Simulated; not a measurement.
# Ni2F4, r2SCAN: a self-consistent calculation at fixed positions

Program: an electronic-structure code (development build), plane waves with its own PAW datasets. The cell is a known structure type with other elements put in, then strained and with its atoms displaced. It was generated, and needn't be a real material.

## Input

Lengths are in Å, energies in eV and positions fractional. Keys for the starting density, mixing and convergence are left out.

```yaml
crystal:
  lattice:
    - [4.566372, 0.024433, -0.014681]
    - [0.024433, 4.540354, -0.001435]
    - [-0.010153, -0.000992, 3.151902]
  atoms:
    - { symbol: Ni, position: [0.000423, 0.001182, 0.968193], spin: 2.0 }
    - { symbol: Ni, position: [0.530843, 0.488697, 0.527664], spin: -2.0 }
    - { symbol: F, position: [0.282774, 0.29705, 0.024845] }
    - { symbol: F, position: [0.148453, 0.788445, 0.416478] }
    - { symbol: F, position: [0.655828, 0.692656, 0.058943] }
    - { symbol: F, position: [0.814943, 0.189378, 0.431605] }
kpoints:
  mp_grid: { grid: [4, 4, 6], shift: [0.0, 0.0, 0.0] }
magnetization:
  spin_polarized: true
scf:
  occupations: { method: tetrahedron }
hamiltonian:
  pseudopotentials: { kind: paw }
  xc: r2scan
basis:
  ecutwfc: 500
```

## Result

- Free energy: -14930.4991 eV per cell, -2488.4165 eV per atom (its zero depends on the PAW datasets)
- Valence electrons: 64
- k-points at the start of the run: 52
- Spin: collinear
- Total spin moment of the cell: about 0.0 μB

Electrons near each atom are the smooth valence density's integral over a sphere (radii in Å: Ni 1.38, F 0.96). The spheres may overlap, only waves up to 11 Å⁻¹ are summed, and the values aren't ionic charges. The spin moments are the program's own, from other spheres that don't overlap.

| Atom | Electrons | Spin moment, μB |
|---|---|---|
| Ni 1 | 17.95 | 1.65 |
| Ni 2 | 17.66 | -1.66 |
| F 3 | 6.77 | -0.01 |
| F 4 | 6.79 | 0.05 |
| F 5 | 6.80 | -0.05 |
| F 6 | 6.81 | 0.02 |

Long-wave Fourier components of the smooth valence density, as its integral over the cell times exp(-iG·r), in electrons:

| h k l | d, Å | Re | Im |
|---|---|---|---|
| 1 0 0 | 4.566 | 1.78 | 2.67 |
| 0 1 0 | 4.540 | -0.16 | -1.06 |
| 1 1 0 | 3.237 | 30.2 | -1.70 |
| 1 -1 0 | 3.202 | 30.6 | -2.11 |
| 0 0 1 | 3.152 | 0.77 | -3.03 |
| 1 0 -1 | 2.602 | 16.1 | -3.30 |
| 0 1 -1 | 2.590 | 17.0 | 0.62 |
| 0 1 1 | 2.588 | 20.3 | 0.24 |
| 1 0 1 | 2.586 | 16.5 | -4.88 |
| 2 0 0 | 2.283 | 12.0 | -7.90 |
| 0 2 0 | 2.270 | 8.55 | -0.03 |
| 1 1 -1 | 2.264 | -14.1 | -3.29 |
| 1 1 1 | 2.253 | -13.9 | 0.45 |
| 1 -1 -1 | 2.251 | 13.7 | -0.21 |

This state isn't known to be the ground state.
